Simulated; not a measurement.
# Cl3Sc, PBE: a self-consistent calculation at fixed positions

Program: an electronic-structure code (development build), plane waves with its own PAW datasets. The cell is a known structure type with other elements put in, then strained and with its atoms displaced. It was generated, and needn't be a real material.

## Input

Lengths are in Å, energies in eV and positions fractional. Keys for the starting density, mixing and convergence are left out.

```yaml
crystal:
  lattice:
    - [4.521507, 0.037716, -0.011337]
    - [0.037716, 4.465898, 0.038074]
    - [-0.011337, 0.038074, 4.578949]
  atoms:
    - { symbol: Cl, position: [0.949044, 0.507029, 0.589678] }
    - { symbol: Cl, position: [0.450418, 0.01278, 0.552489] }
    - { symbol: Cl, position: [0.551769, 0.436629, 0.019797] }
    - { symbol: Sc, position: [0.99599, 0.012129, 0.039645] }
kpoints:
  mp_grid: { grid: [4, 4, 4], shift: [0.5, 0.5, 0.0] }
magnetization:
  spin_polarized: false
scf:
  occupations: { method: fermi_dirac }
  lower_state_search: "off"
hamiltonian:
  pseudopotentials: { kind: paw }
  xc: pbe
basis:
  ecutwfc: 420
```

## Result

- Free energy: -5378.0169 eV per cell, -1344.5042 eV per atom (its zero depends on the PAW datasets)
- Energy extrapolated to zero smearing: -5377.9977 eV per cell
- Valence electrons: 32
- k-points at the start of the run: 32
- Spin: not polarised

Electrons near each atom are the smooth valence density's integral over a sphere (radii in Å: Cl 1.28, Sc 1.40). The spheres may overlap, only waves up to 11 Å⁻¹ are summed, and the values aren't ionic charges.

| Atom | Electrons |
|---|---|
| Cl 1 | 6.15 |
| Cl 2 | 6.14 |
| Cl 3 | 6.17 |
| Sc 4 | 8.96 |

Long-wave Fourier components of the smooth valence density, as the integral over the cell of the density times exp(-iG·r), in electrons:

| h k l | d, Å | Re | Im |
|---|---|---|---|
| 0 0 1 | 4.578 | 3.41 | 1.95 |
| 1 0 0 | 4.521 | 2.88 | 1.86 |
| 0 1 0 | 4.465 | 2.99 | -2.84 |
| 1 0 -1 | 3.225 | 3.14 | 1.87 |
| 0 1 1 | 3.224 | 2.08 | -3.85 |
| 1 0 1 | 3.209 | 3.06 | 1.24 |
| 1 1 0 | 3.204 | 2.90 | -2.01 |
| 0 1 -1 | 3.170 | 2.75 | 0.04 |
| 1 -1 0 | 3.150 | 2.17 | -4.62 |
| 1 1 1 | 2.635 | 13.7 | -2.88 |
| 1 1 -1 | 2.615 | 12.4 | 5.20 |
| 1 -1 -1 | 2.614 | 11.2 | 4.38 |
| 1 -1 1 | 2.577 | 12.5 | -3.20 |
| 0 0 2 | 2.289 | 8.78 | -5.97 |

This state isn't known to be the ground state.
